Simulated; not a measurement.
# Cd2Cu2F8, PBE: a self-consistent calculation at fixed positions

Program: an electronic-structure code (development build), plane waves with its own PAW datasets. The cell is a slab in vacuum. It was generated, and needn't be a real material.

## Input

Lengths are in Å, energies in eV and positions fractional. Keys for the starting density, mixing and convergence are left out.

```yaml
crystal:
  lattice:
    - [5.29174, 0.0, 0.0]
    - [2.68179, 5.719911, 0.0]
    - [0.0, 0.0, 19.64915477]
  atoms:
    - { symbol: Cd, position: [0.256716, 0.520687, 0.40200998] }
    - { symbol: Cd, position: [0.569502, 0.736449, 0.51859977] }
    - { symbol: Cu, position: [0.942258, 0.138615, 0.46524048] }
    - { symbol: Cu, position: [0.320997, 0.376841, 0.58409985] }
    - { symbol: F, position: [0.155888, 0.056588, 0.5361994] }
    - { symbol: F, position: [0.411692, 0.839712, 0.43464923] }
    - { symbol: F, position: [0.857407, 0.906703, 0.44808195] }
    - { symbol: F, position: [0.639695, 0.097114, 0.58121327] }
    - { symbol: F, position: [0.442194, 0.481156, 0.5161318] }
    - { symbol: F, position: [0.689475, 0.252565, 0.40024627] }
    - { symbol: F, position: [0.020299, 0.643016, 0.59975373] }
    - { symbol: F, position: [0.986849, 0.437876, 0.47809029] }
kpoints:
  mp_grid: { grid: [4, 3, 1], shift: [0.5, 0.5, 0.0] }
magnetization:
  spin_polarized: false
scf:
  occupations: { method: fermi_dirac }
hamiltonian:
  pseudopotentials: { kind: paw }
  xc: pbe
basis:
  ecutwfc: 420
```

## Result

- Free energy: -36219.8046 eV per cell, -3018.3170 eV per atom (its zero depends on the PAW datasets)
- Energy extrapolated to zero smearing: -36219.6771 eV per cell
- Valence electrons: 134
- k-points at the start of the run: 6
- Spin: not polarised

Electrons near each atom are the smooth valence density's integral over a sphere (radii in Å: Cd 1.40, Cu 1.40, F 0.96). The spheres may overlap, only waves up to 11 Å⁻¹ are summed, and the values aren't ionic charges.

| Atom | Electrons |
|---|---|
| Cd 1 | 18.43 |
| Cd 2 | 19.02 |
| Cu 3 | 20.00 |
| Cu 4 | 19.46 |
| F 5 | 6.74 |
| F 6 | 6.77 |
| F 7 | 6.71 |
| F 8 | 6.64 |
| F 9 | 6.82 |
| F 10 | 6.72 |
| F 11 | 6.67 |
| F 12 | 6.68 |

Long-wave Fourier components of the smooth valence density, as its integral over the cell times exp(-iG·r), in electrons:

| h k l | d, Å | Re | Im |
|---|---|---|---|
| 0 0 1 | 19.649 | -121 | -3.85 |
| 0 0 2 | 9.825 | 88.1 | 6.04 |
| 0 0 3 | 6.550 | -45.6 | -5.91 |
| 0 1 0 | 5.720 | -15.9 | -7.09 |
| 0 1 1 | 5.492 | 12.9 | 5.32 |
| 0 1 -1 | 5.492 | 10.8 | 5.71 |
| 0 1 2 | 4.943 | -3.33 | 0.39 |
| 0 1 -2 | 4.943 | 0.34 | -3.03 |
| 0 0 4 | 4.912 | 7.21 | 4.19 |
| 1 1 0 | 4.814 | 10.5 | 16.4 |
| 1 0 0 | 4.791 | -4.91 | -13.8 |
| 1 1 1 | 4.676 | -13.2 | -21.9 |
| 1 1 -1 | 4.676 | -6.39 | 2.69 |
| 1 0 1 | 4.655 | 5.97 | 5.60 |

This state isn't known to be the ground state.
